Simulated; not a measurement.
# LuRh, r2SCAN0: a self-consistent calculation at fixed positions

Program: an electronic-structure code (development build), plane waves with its own PAW datasets. The cell matches entry 2310896 of the Crystallography Open Database, at 1.014 times its volume per atom.

## Input

Lengths are in Å, energies in eV and positions fractional. Keys for the starting density, mixing and convergence are left out.

```yaml
crystal:
  lattice:
    - [3.34725854, 0.0, 0.0]
    - [0.0, 3.34725854, 0.0]
    - [0.0, 0.0, 3.34725854]
  atoms:
    - { symbol: Lu, position: [0.0, 0.0, 0.0] }
    - { symbol: Rh, position: [0.5, 0.5, 0.5], spin: 1.0 }
kpoints:
  mp_grid: { grid: [3, 3, 3], shift: [0, 0, 0] }
magnetization:
  spin_polarized: true
scf:
  occupations: { method: gaussian, width: 0.0472 }
hamiltonian:
  pseudopotentials: { kind: paw }
  xc: r2scan0
basis:
  ecutwfc: 500
```

## Result

The hybrid ran on the mesh above. Its free energy and density were then corrected to a 5×5×5 mesh, by adding the change that an r2SCAN run showed between the two meshes.

- Free energy: -21155.2819 eV per cell, -10577.6410 eV per atom (its zero depends on the PAW datasets)
- Valence electrons: 42
- k-points at the start of the run: 4
- Spin: collinear, with every site's spin moment under 0.01 μB

Electrons near each atom are the smooth valence density's integral over a sphere (radii in Å: Lu 1.40, Rh 1.40). The spheres may overlap, only waves up to 11 Å⁻¹ are summed, and the values aren't ionic charges.

| Atom | Electrons |
|---|---|
| Lu 1 | 22.96 |
| Rh 2 | 16.37 |

Long-wave Fourier components of the smooth valence density, as its integral over the cell times exp(-iG·r), in electrons:

| h k l | d, Å | Re | Im |
|---|---|---|---|
| 0 0 1 | 3.347 | 6.49 | 0.00 |
| 0 1 0 | 3.347 | 6.49 | 0.00 |
| 1 0 0 | 3.347 | 6.49 | 0.00 |
| 0 1 1 | 2.367 | 23.0 | 0.00 |
| 0 1 -1 | 2.367 | 23.0 | 0.00 |
| 1 0 1 | 2.367 | 23.0 | 0.00 |
| 1 0 -1 | 2.367 | 23.0 | 0.00 |
| 1 1 0 | 2.367 | 23.0 | 0.00 |
| 1 -1 0 | 2.367 | 23.0 | 0.00 |
| 1 1 1 | 1.933 | 5.94 | 0.00 |
| 1 1 -1 | 1.933 | 5.94 | 0.00 |
| 1 -1 1 | 1.933 | 5.94 | 0.00 |
| 1 -1 -1 | 1.933 | 5.94 | 0.00 |
| 0 0 2 | 1.674 | 15.0 | 0.00 |

This state isn't known to be the ground state.
